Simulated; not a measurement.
# LiGa2Pd, r2SCAN: a self-consistent calculation at fixed positions

Program: an electronic-structure code (development build), plane waves with its own PAW datasets. The cell is disordered. It was generated, and needn't be a real material.

## Input

Lengths are in Å, energies in eV and positions fractional. Keys for the starting density, mixing and convergence are left out.

```yaml
crystal:
  lattice:
    - [3.264369, 0.538088, 0.344545]
    - [-0.664259, 4.11844, -0.097052]
    - [-0.168142, -0.033187, 4.330581]
  atoms:
    - { symbol: Li, position: [0.857956, 0.158132, 0.637458] }
    - { symbol: Ga, position: [0.879086, 0.681157, 0.9703] }
    - { symbol: Ga, position: [0.205051, 0.650913, 0.45408] }
    - { symbol: Pd, position: [0.426865, 0.143703, 0.158493] }
kpoints:
  mp_grid: { grid: [5, 4, 4], shift: [0.5, 0.5, 0.0] }
magnetization:
  spin_polarized: false
scf:
  occupations: { method: gaussian, width: 0.0402 }
  lower_state_search: "off"
hamiltonian:
  pseudopotentials: { kind: paw }
  xc: r2scan
basis:
  ecutwfc: 500
```

## Result

- Free energy: -14772.3969 eV per cell, -3693.0992 eV per atom (its zero depends on the PAW datasets)
- Energy extrapolated to zero smearing: -14772.3954 eV per cell
- Valence electrons: 47
- k-points at the start of the run: 40
- Spin: not polarised

Electrons near each atom are the smooth valence density's integral over a sphere (radii in Å: Li 1.40, Ga 1.40, Pd 1.40). The spheres may overlap, only waves up to 11 Å⁻¹ are summed, and the values aren't ionic charges.

| Atom | Electrons |
|---|---|
| Li 1 | 3.12 |
| Ga 2 | 12.22 |
| Ga 3 | 12.27 |
| Pd 4 | 17.41 |

Long-wave Fourier components of the smooth valence density, as its integral over the cell times exp(-iG·r), in electrons:

| h k l | d, Å | Re | Im |
|---|---|---|---|
| 0 0 1 | 4.324 | 6.63 | -11.5 |
| 0 1 0 | 4.171 | -0.49 | 5.05 |
| 1 0 0 | 3.319 | -0.38 | -6.64 |
| 0 1 -1 | 3.040 | 10.7 | 1.63 |
| 0 1 1 | 2.966 | -1.34 | -7.36 |
| 1 0 1 | 2.719 | -10.6 | 19.7 |
| 1 1 0 | 2.601 | -10.2 | 13.9 |
| 1 -1 0 | 2.594 | -7.86 | -13.5 |
| 1 0 -1 | 2.555 | 6.13 | 1.04 |
| 1 -1 1 | 2.292 | 2.32 | -11.6 |
| 1 1 1 | 2.264 | -12.3 | 4.32 |
| 1 1 -1 | 2.195 | -20.6 | -5.80 |
| 1 -1 -1 | 2.163 | 14.2 | -17.9 |
| 0 0 2 | 2.162 | 9.27 | -2.41 |

This state isn't known to be the ground state.
